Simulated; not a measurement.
# Au4Y8, a composed functional: a self-consistent calculation at fixed positions

Program: an electronic-structure code (development build), plane waves with its own PAW datasets. The cell matches entry 2018284 of the Crystallography Open Database, at 1.036 times its volume per atom.

## Input

Lengths are in Å, energies in eV and positions fractional. Keys for the starting density, mixing and convergence are left out.

```yaml
crystal:
  lattice:
    - [7.20023861, 0.0, 0.0]
    - [0.0, 4.99209797, 0.0]
    - [0.0, 0.0, 9.01471897]
  atoms:
    - { symbol: Au, position: [0.24296, 0.25, 0.39987] }
    - { symbol: Au, position: [0.25704, 0.75, 0.89987] }
    - { symbol: Au, position: [0.74296, 0.25, 0.10013] }
    - { symbol: Au, position: [0.75704, 0.75, 0.60013] }
    - { symbol: "Y", position: [0.1474, 0.25, 0.08075] }
    - { symbol: "Y", position: [0.3526, 0.75, 0.58075] }
    - { symbol: "Y", position: [0.6474, 0.25, 0.41925] }
    - { symbol: "Y", position: [0.8526, 0.75, 0.91925] }
    - { symbol: "Y", position: [0.01605, 0.25, 0.67592] }
    - { symbol: "Y", position: [0.48395, 0.75, 0.17592] }
    - { symbol: "Y", position: [0.51605, 0.25, 0.82408] }
    - { symbol: "Y", position: [0.98395, 0.75, 0.32408] }
kpoints:
  mp_grid: { grid: [3, 4, 2], shift: [0.0, 0.5, 0.0] }
magnetization:
  spin_polarized: false
scf:
  occupations: { method: cold, width: 0.097 }
  lower_state_search: "off"
hamiltonian:
  pseudopotentials: { kind: paw }
  xc: { exchange: { rpw86: 0.12, pbe: 0.88 }, correlation: pbe }
basis:
  ecutwfc: 420
```

## Result

- Free energy: -83469.7243 eV per cell, -6955.8104 eV per atom (its zero depends on the PAW datasets)
- Energy extrapolated to zero smearing: -83469.7263 eV per cell
- Valence electrons: 164
- k-points at the start of the run: 8
- Spin: not polarised

Electrons near each atom are the smooth valence density's integral over a sphere (radii in Å: Au 1.40, Y 1.40). The spheres may overlap, only waves up to 11 Å⁻¹ are summed, and the values aren't ionic charges.

| Atom | Electrons |
|---|---|
| Au 1 | 17.90 |
| Au 2 | 17.90 |
| Au 3 | 17.90 |
| Au 4 | 17.90 |
| Y 5 | 8.88 |
| Y 6 | 8.88 |
| Y 7 | 8.88 |
| Y 8 | 8.88 |
| Y 9 | 8.78 |
| Y 10 | 8.78 |
| Y 11 | 8.78 |
| Y 12 | 8.78 |

Long-wave Fourier components of the smooth valence density, as its integral over the cell times exp(-iG·r), in electrons:

| h k l | d, Å | Re | Im |
|---|---|---|---|
| 1 0 1 | 5.626 | 0.39 | 0.00 |
| 1 0 -1 | 5.626 | 0.39 | 0.00 |
| 0 0 2 | 4.507 | 16.7 | 0.00 |
| 0 1 1 | 4.367 | -23.4 | 0.00 |
| 0 1 -1 | 4.367 | 23.4 | 0.00 |
| 1 0 2 | 3.821 | 33.1 | 0.00 |
| 1 0 -2 | 3.821 | -33.1 | 0.00 |
| 1 1 1 | 3.734 | 27.6 | 0.00 |
| 1 1 -1 | 3.734 | 27.6 | 0.00 |
| 1 -1 1 | 3.734 | -27.6 | 0.00 |
| 1 -1 -1 | 3.734 | -27.6 | 0.00 |
| 2 0 0 | 3.600 | -36.3 | 0.00 |
| 2 0 1 | 3.343 | -9.40 | 0.00 |
| 2 0 -1 | 3.343 | 9.40 | 0.00 |

This state isn't known to be the ground state.
